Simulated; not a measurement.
# Sr2F2Zn2P2, r2SCAN: a self-consistent calculation at fixed positions

Program: an electronic-structure code (development build), plane waves with its own PAW datasets. The cell is strained, with displaced atoms. It was generated, and needn't be a real material.

## Input

Lengths are in Å, energies in eV and positions fractional. Keys for the starting density, mixing and convergence are left out.

```yaml
crystal:
  lattice:
    - [4.129319, 0.058105, -0.032566]
    - [0.058105, 4.041481, 0.024245]
    - [-0.072792, 0.054193, 8.835609]
  atoms:
    - { symbol: Sr, position: [0.242471, 0.242661, 0.351989] }
    - { symbol: Sr, position: [0.75128, 0.748559, 0.658711] }
    - { symbol: F, position: [0.250197, 0.758844, 0.500735] }
    - { symbol: F, position: [0.749198, 0.243075, 0.498031] }
    - { symbol: Zn, position: [0.250784, 0.754247, 0.997519] }
    - { symbol: Zn, position: [0.741517, 0.257818, 0.999252] }
    - { symbol: P, position: [0.748572, 0.744913, 0.162565] }
    - { symbol: P, position: [0.24222, 0.264618, 0.834355] }
kpoints:
  mp_grid: { grid: [4, 5, 2], shift: [0.0, 0.0, 0.0] }
magnetization:
  spin_polarized: false
scf:
  occupations: { method: fermi_dirac }
  lower_state_search: "off"
hamiltonian:
  pseudopotentials: { kind: paw }
  xc: r2scan
basis:
  ecutwfc: 500
```

## Result

- Free energy: -16910.4120 eV per cell, -2113.8015 eV per atom (its zero depends on the PAW datasets)
- Energy extrapolated to zero smearing: -16910.4115 eV per cell
- Valence electrons: 68
- k-points at the start of the run: 22
- Spin: not polarised

Electrons near each atom are the smooth valence density's integral over a sphere (radii in Å: Sr 1.40, F 0.96, Zn 1.40, P 1.39). The spheres may overlap, only waves up to 11 Å⁻¹ are summed, and the values aren't ionic charges.

| Atom | Electrons |
|---|---|
| Sr 1 | 8.07 |
| Sr 2 | 8.03 |
| F 3 | 6.77 |
| F 4 | 6.77 |
| Zn 5 | 11.31 |
| Zn 6 | 11.32 |
| P 7 | 4.61 |
| P 8 | 4.63 |

Long-wave Fourier components of the smooth valence density, as its integral over the cell times exp(-iG·r), in electrons:

| h k l | d, Å | Re | Im |
|---|---|---|---|
| 0 0 1 | 8.834 | 3.62 | 0.56 |
| 0 0 2 | 4.417 | 24.9 | 0.76 |
| 1 0 0 | 4.128 | -0.13 | -0.01 |
| 0 1 0 | 4.040 | 0.25 | 0.01 |
| 1 0 -1 | 3.763 | 3.94 | 0.41 |
| 1 0 1 | 3.716 | -5.20 | 0.31 |
| 0 1 1 | 3.692 | -6.10 | -0.02 |
| 0 1 -1 | 3.657 | 3.86 | 0.77 |
| 1 0 -2 | 3.041 | -12.8 | -0.80 |
| 0 1 2 | 3.000 | 12.3 | -0.36 |
| 1 0 2 | 2.991 | 11.2 | -0.26 |
| 0 1 -2 | 2.963 | -11.2 | -0.66 |
| 0 0 3 | 2.945 | 11.0 | -0.62 |
| 1 1 0 | 2.929 | 15.1 | -0.70 |

This state isn't known to be the ground state.
